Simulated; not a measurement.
# Br4Be2SrO6GeTe, r2SCAN: a self-consistent calculation at fixed positions

Program: an electronic-structure code (development build), plane waves with its own PAW datasets. The cell is a stack of two films. It was generated, and needn't be a real material.

## Input

Lengths are in Å, energies in eV and positions fractional. Keys for the starting density, mixing and convergence are left out.

```yaml
crystal:
  lattice:
    - [6.802426, -0.014686, 0.006161]
    - [-2.007472, 4.760358, 0.037935]
    - [0.008012, 0.073608, 8.995443]
  atoms:
    - { symbol: Br, position: [0.759247, 0.837911, 0.462909] }
    - { symbol: Br, position: [0.211039, 0.572619, 0.356875] }
    - { symbol: Br, position: [0.95997, 0.940671, 0.058973] }
    - { symbol: Br, position: [0.575265, 0.254663, 0.237668] }
    - { symbol: Be, position: [0.485856, 0.957633, 0.413477] }
    - { symbol: Be, position: [0.481187, 0.454838, 0.405825] }
    - { symbol: Sr, position: [0.626448, 0.806842, 0.777682] }
    - { symbol: O, position: [0.959766, 0.171394, 0.755752] }
    - { symbol: O, position: [0.05847, 0.71181, 0.662523] }
    - { symbol: O, position: [0.823568, 0.529668, 0.899965] }
    - { symbol: O, position: [0.188066, 0.894068, 0.906618] }
    - { symbol: O, position: [0.280227, 0.449697, 0.807415] }
    - { symbol: O, position: [0.435632, 0.086663, 0.657715] }
    - { symbol: Ge, position: [0.062013, 0.519237, 0.845051] }
    - { symbol: Te, position: [0.188532, 0.089174, 0.71688] }
kpoints:
  mp_grid: { grid: [3, 4, 2], shift: [0.5, 0.5, 0.5] }
magnetization:
  spin_polarized: false
scf:
  occupations: { method: fermi_dirac }
  lower_state_search: "off"
hamiltonian:
  pseudopotentials: { kind: paw }
  xc: r2scan
basis:
  ecutwfc: 500
```

## Result

- Free energy: -29619.8818 eV per cell, -1974.6588 eV per atom (its zero depends on the PAW datasets)
- Energy extrapolated to zero smearing: -29619.8027 eV per cell
- Valence electrons: 108
- k-points at the start of the run: 12
- Spin: not polarised

Electrons near each atom are the smooth valence density's integral over a sphere (radii in Å: Br 1.40, Be 1.31, Sr 1.40, O 0.95, Ge 1.40, Te 1.40). The spheres may overlap, only waves up to 11 Å⁻¹ are summed, and the values aren't ionic charges.

| Atom | Electrons |
|---|---|
| Br 1 | 6.20 |
| Br 2 | 6.15 |
| Br 3 | 6.05 |
| Br 4 | 6.20 |
| Be 5 | 1.98 |
| Be 6 | 2.02 |
| Sr 7 | 8.10 |
| O 8 | 5.97 |
| O 9 | 5.84 |
| O 10 | 5.72 |
| O 11 | 5.78 |
| O 12 | 5.98 |
| O 13 | 5.81 |
| Ge 14 | 15.16 |
| Te 15 | 15.74 |

Long-wave Fourier components of the smooth valence density, as its integral over the cell times exp(-iG·r), in electrons:

| h k l | d, Å | Re | Im |
|---|---|---|---|
| 0 0 1 | 8.995 | 5.16 | 45.2 |
| 1 0 0 | 6.262 | 19.8 | -16.2 |
| 1 0 1 | 5.159 | 30.1 | 19.5 |
| 1 0 -1 | 5.120 | -3.92 | -18.0 |
| 1 -1 0 | 4.795 | 0.38 | -6.17 |
| 0 1 0 | 4.755 | 3.54 | 4.90 |
| 0 0 2 | 4.497 | -28.8 | 16.6 |
| 1 -1 -1 | 4.250 | -4.60 | -4.28 |
| 0 1 1 | 4.233 | -8.67 | 4.33 |
| 1 -1 1 | 4.213 | -2.39 | -1.60 |
| 0 1 -1 | 4.176 | -7.26 | -2.74 |
| 1 0 2 | 3.667 | -0.07 | 20.5 |
| 1 0 -2 | 3.639 | -1.72 | 6.34 |
| 1 -1 -2 | 3.298 | 11.5 | 5.97 |

This state isn't known to be the ground state.
